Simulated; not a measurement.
# Fe2Sb4As, a composed functional: a self-consistent calculation at fixed positions

Program: an electronic-structure code (development build), plane waves with its own PAW datasets. The cell is a crystal's, with a point defect. It was generated, and needn't be a real material.

## Input

Lengths are in Å, energies in eV and positions fractional. Keys for the starting density, mixing and convergence are left out.

```yaml
crystal:
  lattice:
    - [5.937453, -0.012813, 0.000528]
    - [-0.014797, 6.853803, 0.027287]
    - [0.00029, 0.012953, 3.22923]
  atoms:
    - { symbol: Fe, position: [0.012122, 0.000639, 0.992233] }
    - { symbol: Fe, position: [0.505536, 0.50963, 0.504689] }
    - { symbol: Sb, position: [0.191619, 0.348091, 0.99969] }
    - { symbol: Sb, position: [0.811942, 0.635577, 0.010887] }
    - { symbol: Sb, position: [0.685348, 0.150385, 0.51096] }
    - { symbol: Sb, position: [0.30913, 0.855765, 0.513256] }
    - { symbol: As, position: [0.389371, 0.672844, 0.985616] }
kpoints:
  mp_grid: { grid: [3, 3, 6], shift: [0.0, 0.0, 0.0] }
magnetization:
  spin_polarized: false
scf:
  occupations: { method: fermi_dirac }
  lower_state_search: "off"
hamiltonian:
  pseudopotentials: { kind: paw }
  xc:
    exchange: { pbe: { weight: 1.0, kappa: 0.534, mu: 0.2365 } }
    correlation: pbe
basis:
  ecutwfc: 420
```

## Result

- Free energy: -39771.2810 eV per cell, -5681.6116 eV per atom (its zero depends on the PAW datasets)
- Energy extrapolated to zero smearing: -39771.1895 eV per cell
- Valence electrons: 107
- k-points at the start of the run: 28
- Spin: not polarised

Electrons near each atom are the smooth valence density's integral over a sphere (radii in Å: Fe 1.40, Sb 1.40, As 1.40). The spheres may overlap, only waves up to 11 Å⁻¹ are summed, and the values aren't ionic charges.

| Atom | Electrons |
|---|---|
| Fe 1 | 15.74 |
| Fe 2 | 16.81 |
| Sb 3 | 13.24 |
| Sb 4 | 13.27 |
| Sb 5 | 13.09 |
| Sb 6 | 14.09 |
| As 7 | 16.10 |

Long-wave Fourier components of the smooth valence density, as its integral over the cell times exp(-iG·r), in electrons:

| h k l | d, Å | Re | Im |
|---|---|---|---|
| 0 1 0 | 6.854 | -6.77 | 11.8 |
| 1 0 0 | 5.937 | -10.5 | -9.34 |
| 1 -1 0 | 4.497 | 14.1 | 9.83 |
| 1 1 0 | 4.478 | 28.3 | -7.99 |
| 0 2 0 | 3.427 | 8.49 | -10.9 |
| 0 0 1 | 3.229 | 10.5 | 2.73 |
| 1 -2 0 | 2.974 | -21.4 | -3.27 |
| 2 0 0 | 2.969 | -0.76 | 7.22 |
| 1 2 0 | 2.962 | 30.8 | 11.7 |
| 0 1 1 | 2.930 | -3.51 | 8.65 |
| 0 1 -1 | 2.912 | -2.56 | 6.67 |
| 1 0 1 | 2.837 | 28.7 | -8.59 |
| 1 0 -1 | 2.837 | 26.2 | -6.25 |
| 2 -1 0 | 2.728 | 25.5 | -8.41 |

This state isn't known to be the ground state.
